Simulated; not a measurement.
# F6I2Sn4, PBE: a self-consistent calculation at fixed positions

Program: an electronic-structure code (development build), plane waves with its own PAW datasets. The cell is disordered. It was generated, and needn't be a real material.

## Input

Lengths are in Å, energies in eV and positions fractional. Keys for the starting density, mixing and convergence are left out.

```yaml
crystal:
  lattice:
    - [7.090279, -0.065968, 0.088264]
    - [-0.047323, 6.601273, -0.069782]
    - [0.453396, -1.002927, 5.99791]
  atoms:
    - { symbol: F, position: [0.236771, 0.064075, 0.248059] }
    - { symbol: F, position: [0.12211, 0.371534, 0.245417] }
    - { symbol: F, position: [0.015152, 0.42991, 0.894793] }
    - { symbol: F, position: [0.721071, 0.504145, 0.159569] }
    - { symbol: I, position: [0.882502, 0.887925, 0.206159] }
    - { symbol: I, position: [0.339919, 0.267832, 0.642066] }
    - { symbol: F, position: [0.098002, 0.136044, 0.962757] }
    - { symbol: F, position: [0.554203, 0.005508, 0.056946] }
    - { symbol: Sn, position: [0.039626, 0.780774, 0.668975] }
    - { symbol: Sn, position: [0.80195, 0.344859, 0.531504] }
    - { symbol: Sn, position: [0.317077, 0.669869, 0.054304] }
    - { symbol: Sn, position: [0.511165, 0.755592, 0.547591] }
kpoints:
  mp_grid: { grid: [3, 3, 3], shift: [0.0, 0.5, 0.5] }
magnetization:
  spin_polarized: false
scf:
  occupations: { method: fermi_dirac }
  lower_state_search: "off"
hamiltonian:
  pseudopotentials: { kind: paw }
  xc: pbe
basis:
  ecutwfc: 420
```

## Result

- Free energy: -43963.6653 eV per cell, -3663.6388 eV per atom (its zero depends on the PAW datasets)
- Energy extrapolated to zero smearing: -43963.5238 eV per cell
- Valence electrons: 132
- k-points at the start of the run: 14
- Spin: not polarised

Electrons near each atom are the smooth valence density's integral over a sphere (radii in Å: F 0.96, I 1.40, Sn 1.40). The spheres may overlap, only waves up to 11 Å⁻¹ are summed, and the values aren't ionic charges.

| Atom | Electrons |
|---|---|
| F 1 | 6.53 |
| F 2 | 6.54 |
| F 3 | 6.56 |
| F 4 | 6.55 |
| I 5 | 14.85 |
| I 6 | 14.89 |
| F 7 | 6.53 |
| F 8 | 6.55 |
| Sn 9 | 11.89 |
| Sn 10 | 11.81 |
| Sn 11 | 11.81 |
| Sn 12 | 11.90 |

Long-wave Fourier components of the smooth valence density, as the integral over the cell of the density times exp(-iG·r), in electrons:

| h k l | d, Å | Re | Im |
|---|---|---|---|
| 1 0 0 | 7.064 | 11.7 | -11.4 |
| 0 1 0 | 6.500 | -0.30 | 3.55 |
| 0 0 1 | 5.981 | -0.51 | -6.36 |
| 0 1 -1 | 4.843 | -1.48 | 15.2 |
| 1 -1 0 | 4.786 | 7.26 | 1.36 |
| 1 1 0 | 4.780 | -7.10 | -5.79 |
| 1 0 1 | 4.773 | 19.6 | -11.8 |
| 1 0 -1 | 4.381 | -1.81 | -3.66 |
| 1 -1 1 | 4.133 | 4.26 | 4.17 |
| 0 1 1 | 4.062 | 11.4 | -3.96 |
| 1 1 -1 | 3.868 | 4.70 | 4.58 |
| 1 1 1 | 3.613 | -5.47 | 1.08 |
| 2 0 0 | 3.532 | 1.23 | 9.01 |
| 1 -1 -1 | 3.436 | -9.65 | 17.1 |

This state isn't known to be the ground state.
